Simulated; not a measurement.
# Ru2YSi2, PBE: a self-consistent calculation at fixed positions

Program: an electronic-structure code (development build), plane waves with its own PAW datasets. The cell is a known structure type with other elements put in, at an estimated volume. It was generated, and needn't be a real material.

## Input

Lengths are in Å, energies in eV and positions fractional. Keys for the starting density, mixing and convergence are left out.

```yaml
crystal:
  lattice:
    - [0.0, 4.176482, 0.0]
    - [4.176482, 0.0, 0.0]
    - [2.088241, 2.088241, -4.780977]
  atoms:
    - { symbol: Ru, position: [0.75, 0.25, 0.5] }
    - { symbol: Ru, position: [0.25, 0.75, 0.5] }
    - { symbol: "Y", position: [0.0, 0.0, 0.0] }
    - { symbol: Si, position: [0.375, 0.375, 0.25] }
    - { symbol: Si, position: [0.625, 0.625, 0.75] }
kpoints:
  mp_grid: { grid: [5, 5, 4], shift: [0.5, 0.5, 0.0] }
magnetization:
  spin_polarized: false
scf:
  occupations: { method: fermi_dirac }
  lower_state_search: "off"
hamiltonian:
  pseudopotentials: { kind: paw }
  xc: pbe
basis:
  ecutwfc: 420
```

## Result

- Free energy: -16882.1605 eV per cell, -3376.4321 eV per atom (its zero depends on the PAW datasets)
- Energy extrapolated to zero smearing: -16882.1170 eV per cell
- Valence electrons: 51
- k-points at the start of the run: 33
- Spin: not polarised

Electrons near each atom are the smooth valence density's integral over a sphere (radii in Å: Ru 1.40, Y 1.40, Si 1.40). The spheres may overlap, only waves up to 11 Å⁻¹ are summed, and the values aren't ionic charges.

| Atom | Electrons |
|---|---|
| Ru 1 | 15.41 |
| Ru 2 | 15.41 |
| Y 3 | 8.84 |
| Si 4 | 3.94 |
| Si 5 | 3.94 |

Long-wave Fourier components of the smooth valence density, as its integral over the cell times exp(-iG·r), in electrons:

| h k l | d, Å | Re | Im |
|---|---|---|---|
| 0 0 1 | 4.781 | -18.2 | 0.00 |
| 0 1 0 | 3.827 | 4.06 | 0.00 |
| 0 1 1 | 3.827 | 4.06 | 0.00 |
| 1 0 0 | 3.827 | 4.06 | 0.00 |
| 1 0 1 | 3.827 | 4.06 | 0.00 |
| 1 1 1 | 2.953 | -11.9 | 0.00 |
| 1 -1 0 | 2.953 | -11.9 | 0.00 |
| 0 1 2 | 2.534 | 5.04 | 0.00 |
| 0 1 -1 | 2.534 | 5.04 | 0.00 |
| 1 0 2 | 2.534 | 5.04 | 0.00 |
| 1 0 -1 | 2.534 | 5.04 | 0.00 |
| 1 1 0 | 2.513 | 20.1 | 0.00 |
| 1 1 2 | 2.513 | 20.1 | 0.00 |
| 1 -1 1 | 2.513 | 20.1 | 0.00 |

This state isn't known to be the ground state.
